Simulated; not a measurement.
# Er4P8Cu4, PBE: a self-consistent calculation at fixed positions

Program: an electronic-structure code (development build), plane waves with its own PAW datasets. The cell matches entry 1531905 of the Crystallography Open Database, at 1.019 times its volume per atom.

## Input

Lengths are in Å, energies in eV and positions fractional. Keys for the starting density, mixing and convergence are left out.

```yaml
crystal:
  lattice:
    - [3.760202, 0.0, 0.0]
    - [0.0, 19.358451, 0.0]
    - [-0.005896, 0.0, 3.751146]
  atoms:
    - { symbol: Er, position: [0.2305, 0.11717, 0.7509] }
    - { symbol: Er, position: [0.2695, 0.61717, 0.7491] }
    - { symbol: Er, position: [0.7695, 0.88283, 0.2491] }
    - { symbol: Er, position: [0.7305, 0.38283, 0.2509] }
    - { symbol: P, position: [0.289, 0.9989, 0.245] }
    - { symbol: P, position: [0.211, 0.4989, 0.255] }
    - { symbol: P, position: [0.711, 0.0011, 0.755] }
    - { symbol: P, position: [0.789, 0.5011, 0.745] }
    - { symbol: Cu, position: [0.2301, 0.2514, 0.2512] }
    - { symbol: Cu, position: [0.2699, 0.7514, 0.2488] }
    - { symbol: Cu, position: [0.7699, 0.7486, 0.7488] }
    - { symbol: Cu, position: [0.7301, 0.2486, 0.7512] }
    - { symbol: P, position: [0.2309, 0.3302, 0.7522] }
    - { symbol: P, position: [0.2691, 0.8302, 0.7478] }
    - { symbol: P, position: [0.7691, 0.6698, 0.2478] }
    - { symbol: P, position: [0.7309, 0.1698, 0.2522] }
kpoints:
  mp_grid: { grid: [5, 1, 5], shift: [0.0, 0.5, 0.0] }
magnetization:
  spin_polarized: false
scf:
  occupations: { method: fermi_dirac }
  lower_state_search: "off"
hamiltonian:
  pseudopotentials: { kind: paw }
  xc: pbe
basis:
  ecutwfc: 420
```

## Result

- Free energy: -80903.2686 eV per cell, -5056.4543 eV per atom (its zero depends on the PAW datasets)
- Energy extrapolated to zero smearing: -80902.2084 eV per cell
- Valence electrons: 204
- k-points at the start of the run: 13
- Spin: not polarised

Electrons near each atom are the smooth valence density's integral over a sphere (radii in Å: Er 1.40, P 1.39, Cu 1.40). The spheres may overlap, only waves up to 11 Å⁻¹ are summed, and the values aren't ionic charges.

| Atom | Electrons |
|---|---|
| Er 1 | 20.11 |
| Er 2 | 20.11 |
| Er 3 | 20.11 |
| Er 4 | 20.11 |
| P 5 | 4.48 |
| P 6 | 4.48 |
| P 7 | 4.48 |
| P 8 | 4.48 |
| Cu 9 | 18.83 |
| Cu 10 | 18.83 |
| Cu 11 | 18.83 |
| Cu 12 | 18.83 |
| P 13 | 4.67 |
| P 14 | 4.67 |
| P 15 | 4.67 |
| P 16 | 4.67 |

Long-wave Fourier components of the smooth valence density, as its integral over the cell times exp(-iG·r), in electrons:

| h k l | d, Å | Re | Im |
|---|---|---|---|
| 0 2 0 | 9.679 | -57.1 | 0.00 |
| 0 4 0 | 4.840 | 3.55 | 0.00 |
| 1 1 0 | 3.691 | 2.79 | 0.00 |
| 1 -1 0 | 3.691 | 2.79 | 0.00 |
| 0 1 1 | 3.683 | 0.53 | 0.00 |
| 0 1 -1 | 3.683 | 0.53 | 0.00 |
| 1 2 0 | 3.505 | -53.6 | 0.00 |
| 1 -2 0 | 3.505 | 53.6 | 0.00 |
| 0 2 1 | 3.498 | 56.4 | 0.00 |
| 0 2 -1 | 3.498 | -56.4 | 0.00 |
| 1 3 0 | 3.249 | -5.23 | 0.00 |
| 1 -3 0 | 3.249 | -5.23 | 0.00 |
| 0 3 1 | 3.243 | 0.17 | 0.00 |
| 0 3 -1 | 3.243 | 0.17 | 0.00 |

This state isn't known to be the ground state.
